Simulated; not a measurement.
# Rb2NaF6Ti, PBEsol +U: a self-consistent calculation at fixed positions

Program: an electronic-structure code (development build), plane waves with its own PAW datasets. The cell is a known structure type with other elements put in, at an estimated volume. It was generated, and needn't be a real material.

## Input

Lengths are in Å, energies in eV and positions fractional. Keys for the starting density, mixing and convergence are left out.

```yaml
crystal:
  lattice:
    - [0.0, 4.360204, 4.360204]
    - [4.360204, 0.0, 4.360204]
    - [4.360204, 4.360204, 0.0]
  atoms:
    - { symbol: Rb, position: [0.25, 0.25, 0.25] }
    - { symbol: Rb, position: [0.75, 0.75, 0.75] }
    - { symbol: Na, position: [0.5, 0.5, 0.5] }
    - { symbol: F, position: [0.76, 0.24, 0.24] }
    - { symbol: F, position: [0.24, 0.76, 0.24] }
    - { symbol: F, position: [0.24, 0.76, 0.76] }
    - { symbol: F, position: [0.76, 0.24, 0.76] }
    - { symbol: F, position: [0.24, 0.24, 0.76] }
    - { symbol: F, position: [0.76, 0.76, 0.24] }
    - { symbol: Ti, position: [0.0, 0.0, 0.0] }
kpoints:
  mp_grid: { grid: [4, 4, 4], shift: [0.0, 0.0, 0.0] }
magnetization:
  spin_polarized: true
scf:
  occupations: { method: cold, width: 0.1248 }
hamiltonian:
  pseudopotentials: { kind: paw }
  xc: pbesol
  hubbard:
    projectors: all-electron-ortho-atomic
    sites: [{ species: Ti, l: d, u_eff: 1.59 }]
    double_counting: amf
basis:
  ecutwfc: 420
```

## Result

- Free energy: -15200.0909 eV per cell, -1520.0091 eV per atom (its zero depends on the PAW datasets)
- Energy extrapolated to zero smearing: -15200.0909 eV per cell
- Valence electrons: 81
- k-points at the start of the run: 36 (the crystal's symmetry wasn't imposed)
- Spin: collinear
- Total spin moment of the cell: about -1.0 μB

Electrons near each atom are the smooth valence density's integral over a sphere (radii in Å: Rb 1.40, Na 1.40, F 0.96, Ti 1.40). The spheres may overlap, only waves up to 11 Å⁻¹ are summed, and the values aren't ionic charges. The spin moments are the program's own, from other spheres that don't overlap.

| Atom | Electrons | Spin moment, μB |
|---|---|---|
| Rb 1 | 7.44 | 0.00 |
| Rb 2 | 7.44 | 0.00 |
| Na 3 | 8.47 | 0.00 |
| F 4 | 6.68 | -0.01 |
| F 5 | 6.67 | -0.01 |
| F 6 | 6.68 | -0.01 |
| F 7 | 6.67 | -0.01 |
| F 8 | 6.67 | -0.01 |
| F 9 | 6.67 | -0.01 |
| Ti 10 | 10.93 | -0.72 |

Eigenvalues of the Hubbard occupation matrices (spin up; spin down):

- Ti 10 3d: 0.08 0.10 0.10 0.18 0.18; 0.10 0.10 0.18 0.19 0.99

Long-wave Fourier components of the smooth valence density, as its integral over the cell times exp(-iG·r), in electrons:

| h k l | d, Å | Re | Im |
|---|---|---|---|
| 0 0 1 | 5.035 | 4.13 | 0.00 |
| 0 1 0 | 5.035 | 4.13 | 0.00 |
| 1 0 0 | 5.035 | 4.16 | 0.00 |
| 1 1 1 | 5.035 | 4.16 | 0.00 |
| 0 1 1 | 4.360 | 17.3 | 0.00 |
| 1 0 1 | 4.360 | 17.3 | 0.00 |
| 1 1 0 | 4.360 | 17.3 | 0.00 |
| 0 1 -1 | 3.083 | 11.6 | 0.00 |
| 1 0 -1 | 3.083 | 11.6 | 0.00 |
| 1 1 2 | 3.083 | 11.6 | 0.00 |
| 1 2 1 | 3.083 | 11.6 | 0.00 |
| 1 -1 0 | 3.083 | 11.6 | 0.00 |
| 2 1 1 | 3.083 | 11.8 | 0.00 |
| 0 1 2 | 2.629 | -0.52 | 0.00 |

This state isn't known to be the ground state.
